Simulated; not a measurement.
# La2Se4V2O2, PBE +U: a self-consistent calculation at fixed positions

Program: an electronic-structure code (development build), plane waves with its own PAW datasets. The cell is strained, with displaced atoms. It was generated, and needn't be a real material.

## Input

Lengths are in Å, energies in eV and positions fractional. Keys for the starting density, mixing and convergence are left out.

```yaml
crystal:
  lattice:
    - [-0.015302, 3.793951, -0.003997]
    - [5.911959, -1.920037, 0.052764]
    - [-0.044671, 0.008567, -8.657418]
  atoms:
    - { symbol: La, position: [0.237998, 0.496138, 0.780742] }
    - { symbol: La, position: [0.707485, 0.536133, 0.182104] }
    - { symbol: Se, position: [0.952493, 0.902664, 0.803131] }
    - { symbol: Se, position: [0.028956, 0.08832, 0.196779] }
    - { symbol: Se, position: [0.5963, 0.288845, 0.537413] }
    - { symbol: Se, position: [0.338681, 0.712879, 0.468183] }
    - { symbol: V, position: [0.508097, 0.991079, 0.005677], spin: 2.0 }
    - { symbol: V, position: [0.069801, 0.004224, 0.482976], spin: 2.0 }
    - { symbol: O, position: [0.623286, 0.335738, 0.927333] }
    - { symbol: O, position: [0.318508, 0.656926, 0.052926] }
kpoints:
  mp_grid: { grid: [5, 3, 2], shift: [0.5, 0.5, 0.5] }
magnetization:
  spin_polarized: true
scf:
  occupations: { method: fermi_dirac }
hamiltonian:
  pseudopotentials: { kind: paw }
  xc: pbe
  hubbard:
    projectors: atomic
    sites: [{ species: V, l: d, u_eff: 1.18 }]
    double_counting: amf
basis:
  ecutwfc: 420
```

## Result

- Free energy: -41349.3716 eV per cell, -4134.9372 eV per atom (its zero depends on the PAW datasets)
- Energy extrapolated to zero smearing: -41349.3334 eV per cell
- Valence electrons: 124
- k-points at the start of the run: 15
- Spin: collinear
- Total spin moment of the cell: about 4.0 μB

Electrons near each atom are the smooth valence density's integral over a sphere (radii in Å: La 1.40, Se 1.40, V 1.40, O 0.95). The spheres may overlap, only waves up to 11 Å⁻¹ are summed, and the values aren't ionic charges. The spin moments are the program's own, from other spheres that don't overlap.

| Atom | Electrons | Spin moment, μB |
|---|---|---|
| La 1 | 8.23 | 0.02 |
| La 2 | 8.28 | 0.02 |
| Se 3 | 15.14 | -0.01 |
| Se 4 | 15.20 | -0.01 |
| Se 5 | 15.23 | -0.02 |
| Se 6 | 15.20 | -0.02 |
| V 7 | 12.17 | 1.49 |
| V 8 | 12.20 | 1.46 |
| O 9 | 5.63 | 0.01 |
| O 10 | 5.73 | 0.02 |

Long-wave Fourier components of the smooth valence density, as its integral over the cell times exp(-iG·r), in electrons:

| h k l | d, Å | Re | Im |
|---|---|---|---|
| 0 0 1 | 8.657 | -3.14 | 0.18 |
| 0 1 0 | 5.904 | 17.7 | 2.52 |
| 0 1 -1 | 4.909 | 7.46 | 4.66 |
| 0 1 1 | 4.847 | 0.87 | -1.34 |
| 0 0 2 | 4.328 | 20.5 | -0.85 |
| 1 -1 0 | 3.620 | 7.75 | -4.89 |
| 1 0 0 | 3.604 | -0.46 | -6.78 |
| 0 1 -2 | 3.514 | 12.6 | -2.62 |
| 0 1 2 | 3.468 | -9.68 | 2.91 |
| 1 -1 1 | 3.347 | 5.97 | 4.47 |
| 1 -1 -1 | 3.333 | -6.41 | 7.69 |
| 1 0 -1 | 3.330 | 3.72 | 9.09 |
| 1 0 1 | 3.324 | -2.81 | 6.60 |
| 0 2 0 | 2.952 | 9.23 | -0.54 |

This state isn't known to be the ground state.
